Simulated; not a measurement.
# Li4Br4, r2SCAN: a self-consistent calculation at fixed positions

Program: an electronic-structure code (development build), plane waves with its own PAW datasets. The cell is strained, with displaced atoms. It was generated, and needn't be a real material.

## Input

Lengths are in Å, energies in eV and positions fractional. Keys for the starting density, mixing and convergence are left out.

```yaml
crystal:
  lattice:
    - [-2.649598, 2.721022, 5.377698]
    - [2.827588, -2.693096, 5.45273]
    - [2.722324, 2.69079, 0.051479]
  atoms:
    - { symbol: Li, position: [0.989469, 0.009718, 0.982336] }
    - { symbol: Li, position: [0.994335, 0.496243, 0.536418] }
    - { symbol: Li, position: [0.513848, 0.993513, 0.572454] }
    - { symbol: Li, position: [0.500143, 0.496337, 0.974812] }
    - { symbol: Br, position: [0.264972, 0.258012, 0.024394] }
    - { symbol: Br, position: [0.247266, 0.723796, 0.515415] }
    - { symbol: Br, position: [0.754032, 0.288017, 0.428441] }
    - { symbol: Br, position: [0.776578, 0.756489, 0.026227] }
kpoints:
  mp_grid: { grid: [3, 3, 5], shift: [0.5, 0.0, 0.0] }
magnetization:
  spin_polarized: false
scf:
  occupations: { method: fermi_dirac, width: 0.0103 }
  lower_state_search: "off"
hamiltonian:
  pseudopotentials: { kind: paw }
  xc: r2scan
basis:
  ecutwfc: 500
```

## Result

- Free energy: -12005.4689 eV per cell, -1500.6836 eV per atom (its zero depends on the PAW datasets)
- Energy extrapolated to zero smearing: -12005.4689 eV per cell
- Valence electrons: 40
- k-points at the start of the run: 23
- Spin: not polarised

Electrons near each atom are the smooth valence density's integral over a sphere (radii in Å: Li 1.40, Br 1.40). The spheres may overlap, only waves up to 11 Å⁻¹ are summed, and the values aren't ionic charges.

| Atom | Electrons |
|---|---|
| Li 1 | 2.54 |
| Li 2 | 2.71 |
| Li 3 | 2.49 |
| Li 4 | 2.70 |
| Br 5 | 6.18 |
| Br 6 | 6.18 |
| Br 7 | 6.20 |
| Br 8 | 6.19 |

Long-wave Fourier components of the smooth valence density, as the integral over the cell of the density times exp(-iG·r), in electrons:

| h k l | d, Å | Re | Im |
|---|---|---|---|
| 0 1 0 | 6.333 | -2.43 | -0.06 |
| 1 0 0 | 6.218 | 0.67 | 0.37 |
| 1 1 0 | 5.413 | -0.09 | 1.52 |
| 1 -1 0 | 3.850 | 0.10 | -0.53 |
| 0 0 1 | 3.826 | 0.56 | -0.79 |
| 0 1 1 | 3.312 | -0.32 | 0.05 |
| 1 2 0 | 3.292 | -3.01 | 0.24 |
| 1 0 1 | 3.268 | 1.65 | -0.37 |
| 1 0 -1 | 3.250 | -1.82 | 0.76 |
| 2 1 0 | 3.244 | 1.13 | -0.28 |
| 0 1 -1 | 3.240 | 3.11 | -1.13 |
| 0 2 0 | 3.166 | -4.87 | 1.15 |
| 1 1 1 | 3.165 | -5.27 | 0.59 |
| 2 0 0 | 3.109 | -4.87 | 1.75 |

This state isn't known to be the ground state.
